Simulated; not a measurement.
# SmSn2Ru2, a composed functional: a self-consistent calculation at fixed positions

Program: an electronic-structure code (development build), plane waves with its own PAW datasets. The cell is a known structure type with other elements put in, at an estimated volume. It was generated, and needn't be a real material.

## Input

Lengths are in Å, energies in eV and positions fractional. Keys for the starting density, mixing and convergence are left out.

```yaml
crystal:
  lattice:
    - [0.0, 4.482074, 0.0]
    - [4.482074, 0.0, 0.0]
    - [2.241037, 2.241037, -5.190276]
  atoms:
    - { symbol: Sm, position: [0.0, 0.0, 0.0] }
    - { symbol: Sn, position: [0.375, 0.375, 0.25] }
    - { symbol: Sn, position: [0.625, 0.625, 0.75] }
    - { symbol: Ru, position: [0.75, 0.25, 0.5] }
    - { symbol: Ru, position: [0.25, 0.75, 0.5] }
kpoints:
  mp_grid: { grid: [5, 5, 4], shift: [0.5, 0.5, 0.5] }
magnetization:
  spin_polarized: false
scf:
  occupations: { method: fermi_dirac }
  lower_state_search: "off"
hamiltonian:
  pseudopotentials: { kind: paw }
  xc: { exchange: { rpbe: 0.19, slater: 0.81 }, correlation: pbe }
basis:
  ecutwfc: 420
```

## Result

- Free energy: -31238.2389 eV per cell, -6247.6478 eV per atom (its zero depends on the PAW datasets)
- Energy extrapolated to zero smearing: -31237.7853 eV per cell
- Valence electrons: 76
- k-points at the start of the run: 30
- Spin: not polarised

Electrons near each atom are the smooth valence density's integral over a sphere (radii in Å: Sm 1.40, Sn 1.40, Ru 1.40). The spheres may overlap, only waves up to 11 Å⁻¹ are summed, and the values aren't ionic charges.

| Atom | Electrons |
|---|---|
| Sm 1 | 13.58 |
| Sn 2 | 12.69 |
| Sn 3 | 12.69 |
| Ru 4 | 15.15 |
| Ru 5 | 15.15 |

Long-wave Fourier components of the smooth valence density, as its integral over the cell times exp(-iG·r), in electrons:

| h k l | d, Å | Re | Im |
|---|---|---|---|
| 0 0 1 | 5.190 | -14.3 | 0.00 |
| 0 1 0 | 4.115 | -3.32 | 0.00 |
| 0 1 1 | 4.115 | -3.32 | 0.00 |
| 1 0 0 | 4.115 | -3.32 | 0.00 |
| 1 0 1 | 4.115 | -3.32 | 0.00 |
| 1 1 1 | 3.169 | 5.87 | 0.00 |
| 1 -1 0 | 3.169 | 5.87 | 0.00 |
| 0 1 2 | 2.739 | 18.4 | 0.00 |
| 0 1 -1 | 2.739 | 18.4 | 0.00 |
| 1 0 2 | 2.739 | 18.4 | 0.00 |
| 1 0 -1 | 2.739 | 18.4 | 0.00 |
| 1 1 0 | 2.705 | 25.0 | 0.00 |
| 1 1 2 | 2.705 | 25.0 | 0.00 |
| 1 -1 1 | 2.705 | 25.0 | 0.00 |

This state isn't known to be the ground state.
